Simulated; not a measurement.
# NiSe, a composed functional: a self-consistent calculation at fixed positions

Program: an electronic-structure code (development build), plane waves with its own PAW datasets. The cell is a known structure type with other elements put in, at an estimated volume. It was generated, and needn't be a real material.

## Input

Lengths are in Å, energies in eV and positions fractional. Keys for the starting density, mixing and convergence are left out.

```yaml
crystal:
  lattice:
    - [3.15841568, 0.0, 0.0]
    - [0.0, 3.15841568, 0.0]
    - [0.0, 0.0, 3.15841568]
  atoms:
    - { symbol: Ni, position: [0.5, 0.5, 0.5] }
    - { symbol: Se, position: [0.0, 0.0, 0.0] }
kpoints:
  mp_grid: { grid: [6, 6, 6], shift: [0.0, 0.0, 0.0] }
magnetization:
  spin_polarized: false
scf:
  occupations: { method: fermi_dirac }
  lower_state_search: "off"
hamiltonian:
  pseudopotentials: { kind: paw }
  xc: { exchange: { rpw86: 0.49, slater: 0.51 }, correlation: lda }
basis:
  ecutwfc: 420
```

## Result

- Free energy: -11294.0820 eV per cell, -5647.0410 eV per atom (its zero depends on the PAW datasets)
- Energy extrapolated to zero smearing: -11294.0654 eV per cell
- Valence electrons: 34
- k-points at the start of the run: 20
- Spin: not polarised

Electrons near each atom are the smooth valence density's integral over a sphere (radii in Å: Ni 1.38, Se 1.40). The spheres may overlap, only waves up to 11 Å⁻¹ are summed, and the values aren't ionic charges.

| Atom | Electrons |
|---|---|
| Ni 1 | 17.42 |
| Se 2 | 15.00 |

Long-wave Fourier components of the smooth valence density, as the integral over the cell of the density times exp(-iG·r), in electrons:

| h k l | d, Å | Re | Im |
|---|---|---|---|
| 0 0 1 | 3.158 | -2.74 | 0.00 |
| 0 1 0 | 3.158 | -2.74 | 0.00 |
| 1 0 0 | 3.158 | -2.74 | 0.00 |
| 0 1 1 | 2.233 | 20.1 | 0.00 |
| 0 1 -1 | 2.233 | 20.1 | 0.00 |
| 1 0 1 | 2.233 | 20.1 | 0.00 |
| 1 0 -1 | 2.233 | 20.1 | 0.00 |
| 1 1 0 | 2.233 | 20.1 | 0.00 |
| 1 -1 0 | 2.233 | 20.1 | 0.00 |
| 1 1 1 | 1.823 | -2.63 | 0.00 |
| 1 1 -1 | 1.823 | -2.63 | 0.00 |
| 1 -1 1 | 1.823 | -2.63 | 0.00 |
| 1 -1 -1 | 1.823 | -2.63 | 0.00 |
| 0 0 2 | 1.579 | 14.4 | 0.00 |

This state isn't known to be the ground state. Spin polarisation was switched off, and a magnetic state may lie much lower.
